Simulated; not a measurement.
# Mg3Gd3Pt3Mn3Os3As3, PBE: a self-consistent calculation at fixed positions

Program: an electronic-structure code (development build), plane waves with its own PAW datasets. The cell is a stack of two films. It was generated, and needn't be a real material.

## Input

Lengths are in Å, energies in eV and positions fractional. Keys for the starting density, mixing and convergence are left out.

```yaml
crystal:
  lattice:
    - [3.899463, 0.002618, 0.013022]
    - [-0.004723, -7.035155, 0.028052]
    - [0.044462, -0.053102, 13.234068]
  atoms:
    - { symbol: Mg, position: [0.06933, 0.921314, 0.343843] }
    - { symbol: Mg, position: [0.143175, 0.437878, 0.078177] }
    - { symbol: Mg, position: [0.118635, 0.545519, 0.49093] }
    - { symbol: Gd, position: [0.570409, 0.122765, 0.141719] }
    - { symbol: Gd, position: [0.562368, 0.546857, 0.246513] }
    - { symbol: Gd, position: [0.575805, 0.184111, 0.479524] }
    - { symbol: Pt, position: [0.532203, 0.772171, 0.478438] }
    - { symbol: Pt, position: [0.1144, 0.803782, 0.121063] }
    - { symbol: Pt, position: [0.11296, 0.280798, 0.280987] }
    - { symbol: Mn, position: [0.313726, 0.658302, 0.75409] }
    - { symbol: Mn, position: [0.258958, 0.185612, 0.702852] }
    - { symbol: Mn, position: [0.289566, 0.081964, 0.913786] }
    - { symbol: Os, position: [0.853127, 0.878171, 0.627947] }
    - { symbol: Os, position: [0.757704, 0.338728, 0.826468] }
    - { symbol: Os, position: [0.797175, 0.68396, 0.927355] }
    - { symbol: As, position: [0.321387, 0.524634, 0.933741] }
    - { symbol: As, position: [0.763266, 0.498873, 0.66216] }
    - { symbol: As, position: [0.837753, 0.014927, 0.805865] }
kpoints:
  mp_grid: { grid: [5, 3, 2], shift: [0.5, 0.5, 0.0] }
magnetization:
  spin_polarized: false
scf:
  occupations: { method: fermi_dirac }
  lower_state_search: "off"
hamiltonian:
  pseudopotentials: { kind: paw }
  xc: pbe
basis:
  ecutwfc: 420
```

## Result

- Free energy: -131728.4207 eV per cell, -7318.2456 eV per atom (its zero depends on the PAW datasets)
- Energy extrapolated to zero smearing: -131726.8440 eV per cell
- Valence electrons: 276
- k-points at the start of the run: 16
- Spin: not polarised

Electrons near each atom are the smooth valence density's integral over a sphere (radii in Å: Mg 1.40, Gd 1.40, Pt 1.40, Mn 1.40, Os 1.40, As 1.40). The spheres may overlap, only waves up to 11 Å⁻¹ are summed, and the values aren't ionic charges.

| Atom | Electrons |
|---|---|
| Mg 1 | 8.99 |
| Mg 2 | 9.53 |
| Mg 3 | 9.31 |
| Gd 4 | 15.92 |
| Gd 5 | 15.98 |
| Gd 6 | 15.84 |
| Pt 7 | 17.14 |
| Pt 8 | 16.87 |
| Pt 9 | 17.09 |
| Mn 10 | 14.27 |
| Mn 11 | 14.23 |
| Mn 12 | 14.27 |
| Os 13 | 14.63 |
| Os 14 | 14.92 |
| Os 15 | 14.99 |
| As 16 | 14.99 |
| As 17 | 14.23 |
| As 18 | 14.54 |

Long-wave Fourier components of the smooth valence density, as its integral over the cell times exp(-iG·r), in electrons:

| h k l | d, Å | Re | Im |
|---|---|---|---|
| 0 0 1 | 13.233 | 9.20 | 22.1 |
| 0 1 0 | 7.035 | -8.74 | 1.60 |
| 0 0 2 | 6.617 | -17.9 | 4.57 |
| 0 1 1 | 6.232 | -12.0 | -3.16 |
| 0 1 -1 | 6.191 | -3.81 | -3.40 |
| 0 1 2 | 4.839 | 11.4 | 21.2 |
| 0 1 -2 | 4.801 | -6.12 | 26.6 |
| 0 0 3 | 4.411 | -26.4 | 3.77 |
| 1 0 0 | 3.899 | -5.12 | -5.96 |
| 0 1 3 | 3.751 | -12.9 | -16.6 |
| 1 0 1 | 3.747 | -8.59 | -14.9 |
| 1 0 -1 | 3.734 | 26.8 | -20.5 |
| 0 1 -3 | 3.724 | -16.5 | 20.4 |
| 0 2 0 | 3.518 | -0.49 | -25.4 |

This state isn't known to be the ground state.
